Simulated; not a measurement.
# NiSbMn, PBE: a self-consistent calculation at fixed positions

Program: an electronic-structure code (development build), plane waves with its own PAW datasets. The cell is strained, with displaced atoms. It was generated, and needn't be a real material.

## Input

Lengths are in Å, energies in eV and positions fractional. Keys for the starting density, mixing and convergence are left out.

```yaml
crystal:
  lattice:
    - [-0.003519, 2.92925, 2.894838]
    - [3.053224, -0.044332, 2.935651]
    - [2.980778, 2.897616, 0.028115]
  atoms:
    - { symbol: Ni, position: [0.234189, 0.303522, 0.253944] }
    - { symbol: Sb, position: [0.538034, 0.504901, 0.493127] }
    - { symbol: Mn, position: [0.980548, 0.025921, 0.953731] }
kpoints:
  mp_grid: { grid: [5, 5, 5], shift: [0.5, 0.5, 0.5] }
magnetization:
  spin_polarized: false
scf:
  occupations: { method: fermi_dirac }
  lower_state_search: "off"
hamiltonian:
  pseudopotentials: { kind: paw }
  xc: pbe
basis:
  ecutwfc: 420
```

## Result

- Free energy: -16221.7478 eV per cell, -5407.2493 eV per atom (its zero depends on the PAW datasets)
- Energy extrapolated to zero smearing: -16221.6255 eV per cell
- Valence electrons: 48
- k-points at the start of the run: 63
- Spin: not polarised

Electrons near each atom are the smooth valence density's integral over a sphere (radii in Å: Ni 1.38, Sb 1.40, Mn 1.40). The spheres may overlap, only waves up to 11 Å⁻¹ are summed, and the values aren't ionic charges.

| Atom | Electrons |
|---|---|
| Ni 1 | 18.04 |
| Sb 2 | 13.29 |
| Mn 3 | 14.41 |

Long-wave Fourier components of the smooth valence density, as its integral over the cell times exp(-iG·r), in electrons:

| h k l | d, Å | Re | Im |
|---|---|---|---|
| 0 1 0 | 3.467 | -3.55 | -15.2 |
| 1 0 0 | 3.404 | 3.06 | -10.6 |
| 1 1 1 | 3.399 | 5.04 | 18.9 |
| 0 0 1 | 3.357 | 0.61 | -11.5 |
| 0 1 1 | 3.017 | 6.47 | 6.32 |
| 1 0 1 | 2.935 | 4.44 | 1.46 |
| 1 1 0 | 2.901 | 5.43 | 0.46 |
| 1 -1 0 | 2.131 | 23.8 | 5.61 |
| 1 2 1 | 2.116 | 23.0 | -7.06 |
| 1 1 2 | 2.078 | 23.0 | -0.15 |
| 1 0 -1 | 2.067 | 24.1 | -1.65 |
| 0 1 -1 | 2.067 | 23.2 | -7.14 |
| 2 1 1 | 2.059 | 23.1 | -1.62 |
| 0 2 1 | 1.834 | 7.83 | 7.18 |

This state isn't known to be the ground state.
